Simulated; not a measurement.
# CdNa2I4, a composed functional: a self-consistent calculation at fixed positions

Program: an electronic-structure code (development build), plane waves with its own PAW datasets. The cell is a known structure type with other elements put in, at an estimated volume. It was generated, and needn't be a real material.

## Input

Lengths are in Å, energies in eV and positions fractional. Keys for the starting density, mixing and convergence are left out.

```yaml
crystal:
  lattice:
    - [6.437922, 0.0, 0.0]
    - [0.0, 6.437922, 0.0]
    - [0.0, 0.0, 6.437922]
  atoms:
    - { symbol: Cd, position: [0.0, 0.0, 0.0] }
    - { symbol: Na, position: [0.0, 0.5, 0.5] }
    - { symbol: Na, position: [0.5, 0.0, 0.5] }
    - { symbol: I, position: [0.27, 0.27, 0.225] }
    - { symbol: I, position: [0.27, 0.73, 0.775] }
    - { symbol: I, position: [0.73, 0.73, 0.225] }
    - { symbol: I, position: [0.73, 0.27, 0.775] }
kpoints:
  mp_grid: { grid: [3, 3, 3], shift: [0.5, 0.5, 0.5] }
magnetization:
  spin_polarized: false
scf:
  occupations: { method: fermi_dirac }
  lower_state_search: "off"
hamiltonian:
  pseudopotentials: { kind: paw }
  xc: { exchange: r2scan, correlation: pbe }
basis:
  ecutwfc: 500
```

## Result

- Free energy: -41363.1636 eV per cell, -5909.0234 eV per atom (its zero depends on the PAW datasets)
- Energy extrapolated to zero smearing: -41363.1636 eV per cell
- Valence electrons: 106
- k-points at the start of the run: 6
- Spin: not polarised

Electrons near each atom are the smooth valence density's integral over a sphere (radii in Å: Cd 1.40, Na 1.40, I 1.40). The spheres may overlap, only waves up to 11 Å⁻¹ are summed, and the values aren't ionic charges.

| Atom | Electrons |
|---|---|
| Cd 1 | 18.58 |
| Na 2 | 8.35 |
| Na 3 | 8.35 |
| I 4 | 15.15 |
| I 5 | 15.15 |
| I 6 | 15.15 |
| I 7 | 15.15 |

Long-wave Fourier components of the smooth valence density, as its integral over the cell times exp(-iG·r), in electrons:

| h k l | d, Å | Re | Im |
|---|---|---|---|
| 0 0 1 | 6.438 | 11.1 | 0.00 |
| 0 1 0 | 6.438 | 10.5 | 0.00 |
| 1 0 0 | 6.438 | 10.5 | 0.00 |
| 0 1 1 | 4.552 | 15.3 | 0.00 |
| 0 1 -1 | 4.552 | 15.3 | 0.00 |
| 1 0 1 | 4.552 | 15.3 | 0.00 |
| 1 0 -1 | 4.552 | 15.3 | 0.00 |
| 1 1 0 | 4.552 | 1.99 | 0.00 |
| 1 -1 0 | 4.552 | 1.99 | 0.00 |
| 1 1 1 | 3.717 | 29.6 | 46.4 |
| 1 1 -1 | 3.717 | 29.6 | -46.4 |
| 1 -1 1 | 3.717 | 29.6 | -46.4 |
| 1 -1 -1 | 3.717 | 29.6 | 46.4 |
| 0 0 2 | 3.219 | -13.1 | 0.00 |

This state isn't known to be the ground state.
